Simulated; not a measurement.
# Ti8O16, PBE +U: a self-consistent calculation at fixed positions

Program: an electronic-structure code (development build), plane waves with its own PAW datasets. The cell is a crystal's, with a point defect. It was generated, and needn't be a real material.

## Input

Lengths are in Å, energies in eV and positions fractional. Keys for the starting density, mixing and convergence are left out.

```yaml
crystal:
  lattice:
    - [4.57753172, 4.57753172, 0.0]
    - [-4.57753172, 4.57753172, 0.0]
    - [0.0, 0.0, 5.90501592]
  atoms:
    - { symbol: Ti, position: [0.0, 0.0, 0.0], spin: 1.0 }
    - { symbol: Ti, position: [0.0, 0.0, 0.5] }
    - { symbol: Ti, position: [0.5, 0.5, 0.0] }
    - { symbol: Ti, position: [0.5, 0.5, 0.5] }
    - { symbol: Ti, position: [0.5, 0.0, 0.25] }
    - { symbol: Ti, position: [0.5, 0.0, 0.75] }
    - { symbol: Ti, position: [0.0, 0.5, 0.25] }
    - { symbol: Ti, position: [0.0, 0.5, 0.75] }
    - { symbol: O, position: [0.323856487, 0.0, 0.0] }
    - { symbol: O, position: [0.304, 0.0, 0.5] }
    - { symbol: O, position: [0.804, 0.5, 0.0] }
    - { symbol: O, position: [0.804, 0.5, 0.5] }
    - { symbol: O, position: [0.676143513, 0.0, 0.0] }
    - { symbol: O, position: [0.696, 0.0, 0.5] }
    - { symbol: O, position: [0.196, 0.5, 0.0] }
    - { symbol: O, position: [0.196, 0.5, 0.5] }
    - { symbol: O, position: [0.5, 0.696, 0.25] }
    - { symbol: O, position: [0.5, 0.696, 0.75] }
    - { symbol: O, position: [0.0, 0.208942803, 0.266508678] }
    - { symbol: O, position: [0.0, 0.208942803, 0.733491322] }
    - { symbol: O, position: [0.5, 0.304, 0.25] }
    - { symbol: O, position: [0.5, 0.304, 0.75] }
    - { symbol: O, position: [0.0, 0.791057197, 0.266508678] }
    - { symbol: O, position: [0.0, 0.791057197, 0.733491322] }
kpoints:
  mp_grid: { grid: [3, 3, 3], shift: [0.0, 0.0, 0.0] }
magnetization:
  spin_polarized: true
scf:
  occupations: { method: fermi_dirac }
hamiltonian:
  pseudopotentials: { kind: paw }
  xc: pbe
  hubbard:
    projectors: all-electron-ortho-atomic
    sites: [{ species: Ti, l: d, u_eff: 4.36 }]
basis:
  ecutwfc: 420
total_charge: -1
```

## Result

- Free energy: -29068.1147 eV per cell, -1211.1714 eV per atom (its zero depends on the PAW datasets)
- Energy extrapolated to zero smearing: -29068.1146 eV per cell
- Valence electrons: 193
- k-points at the start of the run: 8
- Spin: collinear
- Total spin moment of the cell: about 1.0 μB

Electrons near each atom are the smooth valence density's integral over a sphere (radii in Å: Ti 1.40, O 0.95). The spheres may overlap, only waves up to 11 Å⁻¹ are summed, and the values aren't ionic charges. The spin moments are the program's own, from other spheres that don't overlap.

| Atom | Electrons | Spin moment, μB |
|---|---|---|
| Ti 1 | 11.22 | 0.72 |
| Ti 2 | 12.05 | 0.01 |
| Ti 3 | 11.94 | 0.00 |
| Ti 4 | 11.94 | 0.00 |
| Ti 5 | 12.23 | 0.00 |
| Ti 6 | 12.23 | 0.00 |
| Ti 7 | 12.21 | 0.01 |
| Ti 8 | 12.21 | 0.01 |
| O 9 | 5.87 | -0.01 |
| O 10 | 5.84 | 0.00 |
| O 11 | 5.83 | 0.00 |
| O 12 | 5.83 | 0.00 |
| O 13 | 5.87 | -0.01 |
| O 14 | 5.84 | 0.00 |
| O 15 | 5.83 | 0.00 |
| O 16 | 5.83 | 0.00 |
| O 17 | 5.83 | 0.00 |
| O 18 | 5.83 | 0.00 |
| O 19 | 5.83 | 0.00 |
| O 20 | 5.83 | 0.00 |
| O 21 | 5.83 | 0.00 |
| O 22 | 5.83 | 0.00 |
| O 23 | 5.83 | 0.00 |
| O 24 | 5.83 | 0.00 |

Long-wave Fourier components of the smooth valence density, as its integral over the cell times exp(-iG·r), in electrons:

| h k l | d, Å | Re | Im |
|---|---|---|---|
| 0 1 0 | 6.474 | -1.74 | 0.00 |
| 1 0 0 | 6.474 | -1.14 | 0.00 |
| 0 0 1 | 5.905 | -2.35 | 0.00 |
| 1 1 0 | 4.577 | -2.86 | 0.00 |
| 1 -1 0 | 4.577 | -2.86 | 0.00 |
| 0 1 1 | 4.363 | -0.50 | 0.00 |
| 0 1 -1 | 4.363 | -0.50 | 0.00 |
| 1 0 1 | 4.363 | -3.37 | 0.00 |
| 1 0 -1 | 4.363 | -3.37 | 0.00 |
| 1 1 1 | 3.618 | -1.60 | 0.00 |
| 1 1 -1 | 3.618 | -1.60 | 0.00 |
| 1 -1 1 | 3.618 | -1.60 | 0.00 |
| 1 -1 -1 | 3.618 | -1.60 | 0.00 |
| 0 2 0 | 3.237 | 66.3 | 0.00 |

This state isn't known to be the ground state.
